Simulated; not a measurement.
# O4Se4TiGd4N, PBE: a self-consistent calculation at fixed positions

Program: an electronic-structure code (development build), plane waves with its own PAW datasets. The cell is a crystal's, with a point defect. It was generated, and needn't be a real material.

## Input

Lengths are in Å, energies in eV and positions fractional. Keys for the starting density, mixing and convergence are left out.

```yaml
crystal:
  lattice:
    - [-0.003917, 3.724014, -0.000922]
    - [7.805024, -1.870228, 0.001624]
    - [-3.385142, 1.86767, -8.50246]
  atoms:
    - { symbol: O, position: [0.336409, 0.051004, 0.405957] }
    - { symbol: O, position: [0.658403, 0.958976, 0.587291] }
    - { symbol: Se, position: [0.625465, 0.230209, 0.98376] }
    - { symbol: Se, position: [0.412596, 0.768585, 0.01981] }
    - { symbol: Se, position: [0.158243, 0.606056, 0.36712] }
    - { symbol: Se, position: [0.898241, 0.413245, 0.644472] }
    - { symbol: Ti, position: [0.003992, 0.00495, 0.000106] }
    - { symbol: Gd, position: [0.450785, 0.281357, 0.316818] }
    - { symbol: Gd, position: [0.504691, 0.713702, 0.682238] }
    - { symbol: O, position: [0.942442, 0.121617, 0.229411] }
    - { symbol: O, position: [0.018615, 0.885213, 0.794733] }
    - { symbol: Gd, position: [0.785859, 0.872294, 0.343876] }
    - { symbol: Gd, position: [0.230768, 0.130781, 0.67338] }
    - { symbol: "N", position: [0.246434, 0.493168, 0.054516] }
kpoints:
  mp_grid: { grid: [5, 3, 2], shift: [0.5, 0.0, 0.5] }
magnetization:
  spin_polarized: false
scf:
  occupations: { method: fermi_dirac }
  lower_state_search: "off"
hamiltonian:
  pseudopotentials: { kind: paw }
  xc: pbe
basis:
  ecutwfc: 420
```

## Result

- Free energy: -64347.0778 eV per cell, -4596.2198 eV per atom (its zero depends on the PAW datasets)
- Energy extrapolated to zero smearing: -64345.5110 eV per cell
- Valence electrons: 177
- k-points at the start of the run: 15
- Spin: not polarised

Electrons near each atom are the smooth valence density's integral over a sphere (radii in Å: O 0.95, Se 1.40, Ti 1.40, Gd 1.40, N 1.02). The spheres may overlap, only waves up to 11 Å⁻¹ are summed, and the values aren't ionic charges.

| Atom | Electrons |
|---|---|
| O 1 | 5.71 |
| O 2 | 5.75 |
| Se 3 | 15.02 |
| Se 4 | 15.01 |
| Se 5 | 15.06 |
| Se 6 | 15.08 |
| Ti 7 | 11.69 |
| Gd 8 | 16.00 |
| Gd 9 | 15.91 |
| O 10 | 5.74 |
| O 11 | 5.79 |
| Gd 12 | 16.06 |
| Gd 13 | 15.95 |
| N 14 | 4.26 |

Long-wave Fourier components of the smooth valence density, as its integral over the cell times exp(-iG·r), in electrons:

| h k l | d, Å | Re | Im |
|---|---|---|---|
| 0 0 1 | 8.502 | -11.7 | -0.75 |
| 0 1 0 | 7.250 | 20.0 | 0.07 |
| 0 1 -1 | 6.924 | 11.2 | -2.15 |
| 0 1 1 | 4.721 | 6.76 | -1.96 |
| 0 1 -2 | 4.456 | 11.5 | -2.92 |
| 0 0 2 | 4.251 | -2.34 | 0.11 |
| 0 2 -1 | 3.894 | -15.6 | -0.53 |
| 0 2 0 | 3.625 | -17.1 | -2.64 |
| 1 -1 1 | 3.598 | -2.99 | -0.24 |
| 1 0 0 | 3.594 | -9.28 | -6.97 |
| 1 -1 0 | 3.465 | -0.78 | 9.37 |
| 1 0 1 | 3.463 | -8.69 | 3.22 |
| 0 2 -2 | 3.462 | 7.80 | 5.44 |
| 0 1 2 | 3.188 | -1.47 | 7.48 |

This state isn't known to be the ground state.
